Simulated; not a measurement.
# Ru2AlNb, r2SCAN: a self-consistent calculation at fixed positions

Program: an electronic-structure code (development build), plane waves with its own PAW datasets. The cell is strained, with displaced atoms. It was generated, and needn't be a real material.

## Input

Lengths are in Å, energies in eV and positions fractional. Keys for the starting density, mixing and convergence are left out.

```yaml
crystal:
  lattice:
    - [-0.006001, 3.141589, 3.132996]
    - [3.142233, -0.007004, 3.133999]
    - [3.137317, 3.137675, -0.002087]
  atoms:
    - { symbol: Ru, position: [0.24254, 0.255225, 0.249984] }
    - { symbol: Ru, position: [0.752586, 0.747229, 0.739206] }
    - { symbol: Al, position: [0.003888, 0.999466, 0.988534] }
    - { symbol: Nb, position: [0.501564, 0.488694, 0.509225] }
kpoints:
  mp_grid: { grid: [5, 5, 5], shift: [0.0, 0.0, 0.5] }
magnetization:
  spin_polarized: false
scf:
  occupations: { method: fermi_dirac }
  lower_state_search: "off"
hamiltonian:
  pseudopotentials: { kind: paw }
  xc: r2scan
basis:
  ecutwfc: 500
```

## Result

- Free energy: -16888.2530 eV per cell, -4222.0633 eV per atom (its zero depends on the PAW datasets)
- Energy extrapolated to zero smearing: -16888.2501 eV per cell
- Valence electrons: 48
- k-points at the start of the run: 63
- Spin: not polarised

Electrons near each atom are the smooth valence density's integral over a sphere (radii in Å: Ru 1.40, Al 1.40, Nb 1.40). The spheres may overlap, only waves up to 11 Å⁻¹ are summed, and the values aren't ionic charges.

| Atom | Electrons |
|---|---|
| Ru 1 | 15.25 |
| Ru 2 | 15.25 |
| Al 3 | 2.32 |
| Nb 4 | 11.37 |

Long-wave Fourier components of the smooth valence density, as the integral over the cell of the density times exp(-iG·r), in electrons:

| h k l | d, Å | Re | Im |
|---|---|---|---|
| 0 1 0 | 3.631 | -7.68 | -0.57 |
| 1 0 0 | 3.629 | -6.41 | 0.07 |
| 0 0 1 | 3.623 | -7.88 | 0.52 |
| 1 1 1 | 3.620 | -6.49 | 0.05 |
| 1 0 1 | 3.143 | -12.5 | -1.46 |
| 0 1 1 | 3.143 | -12.4 | -0.39 |
| 1 1 0 | 3.135 | -12.5 | 0.27 |
| 1 -1 0 | 2.226 | 17.9 | -0.04 |
| 0 1 -1 | 2.221 | 17.8 | 0.00 |
| 1 0 -1 | 2.220 | 17.8 | -0.04 |
| 1 2 1 | 2.219 | 17.8 | 0.78 |
| 1 1 2 | 2.219 | 17.8 | 0.77 |
| 2 1 1 | 2.218 | 17.8 | 0.74 |
| 1 -1 1 | 1.897 | -3.19 | 0.47 |

This state isn't known to be the ground state.
